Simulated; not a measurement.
# Fe8Dy4, RPBE: a self-consistent calculation at fixed positions

Program: an electronic-structure code (development build), plane waves with its own PAW datasets. The cell is a known structure type with other elements put in, at an estimated volume. It was generated, and needn't be a real material.

## Input

Lengths are in Å, energies in eV and positions fractional. Keys for the starting density, mixing and convergence are left out.

```yaml
crystal:
  lattice:
    - [5.307478, 0.0, 0.0]
    - [-2.653739, 4.596413, 0.0]
    - [0.0, 0.0, 8.668364]
  atoms:
    - { symbol: Fe, position: [0.0, 0.0, 0.0] }
    - { symbol: Fe, position: [0.0, 0.0, 0.5] }
    - { symbol: Dy, position: [0.3333, 0.6667, 0.0647] }
    - { symbol: Dy, position: [0.6666, 0.3333, 0.5647] }
    - { symbol: Dy, position: [0.3333, 0.6667, 0.4353] }
    - { symbol: Dy, position: [0.6667, 0.3334, 0.9353] }
    - { symbol: Fe, position: [0.8295, 0.659, 0.25] }
    - { symbol: Fe, position: [0.1705, 0.8295, 0.75] }
    - { symbol: Fe, position: [0.341, 0.1705, 0.25] }
    - { symbol: Fe, position: [0.1705, 0.341, 0.75] }
    - { symbol: Fe, position: [0.8295, 0.1705, 0.25] }
    - { symbol: Fe, position: [0.659, 0.8295, 0.75] }
kpoints:
  mp_grid: { grid: [4, 4, 2], shift: [0.0, 0.0, 0.5] }
magnetization:
  spin_polarized: false
scf:
  occupations: { method: fermi_dirac, width: 0.0508 }
  lower_state_search: "off"
hamiltonian:
  pseudopotentials: { kind: paw }
  xc: rpbe
basis:
  ecutwfc: 420
```

## Result

- Free energy: -78329.6334 eV per cell, -6527.4695 eV per atom (its zero depends on the PAW datasets)
- Energy extrapolated to zero smearing: -78329.0605 eV per cell
- Valence electrons: 208
- k-points at the start of the run: 10
- Spin: not polarised

Electrons near each atom are the smooth valence density's integral over a sphere (radii in Å: Fe 1.40, Dy 1.40). The spheres may overlap, only waves up to 11 Å⁻¹ are summed, and the values aren't ionic charges.

| Atom | Electrons |
|---|---|
| Fe 1 | 15.51 |
| Fe 2 | 15.51 |
| Dy 3 | 17.99 |
| Dy 4 | 17.99 |
| Dy 5 | 17.99 |
| Dy 6 | 17.99 |
| Fe 7 | 15.55 |
| Fe 8 | 15.55 |
| Fe 9 | 15.55 |
| Fe 10 | 15.55 |
| Fe 11 | 15.55 |
| Fe 12 | 15.55 |

Long-wave Fourier components of the smooth valence density, as the integral over the cell of the density times exp(-iG·r), in electrons:

| h k l | d, Å | Re | Im |
|---|---|---|---|
| 0 1 0 | 4.596 | 6.89 | 0.01 |
| 1 0 0 | 4.596 | 6.89 | -0.01 |
| 1 -1 0 | 4.596 | 6.89 | -0.01 |
| 0 0 2 | 4.334 | -11.0 | 0.00 |
| 0 1 1 | 4.061 | -3.39 | 0.00 |
| 0 1 -1 | 4.061 | 3.37 | 0.01 |
| 1 0 1 | 4.061 | 3.39 | 0.00 |
| 1 0 -1 | 4.061 | -3.37 | 0.01 |
| 1 -1 1 | 4.061 | -3.38 | 0.01 |
| 1 -1 -1 | 4.061 | 3.38 | -0.01 |
| 0 1 2 | 3.153 | -4.21 | 0.00 |
| 0 1 -2 | 3.153 | -4.21 | 0.01 |
| 1 0 2 | 3.153 | -4.21 | 0.00 |
| 1 0 -2 | 3.153 | -4.21 | -0.01 |

This state isn't known to be the ground state. Spin polarisation was switched off, and a magnetic state may lie much lower.
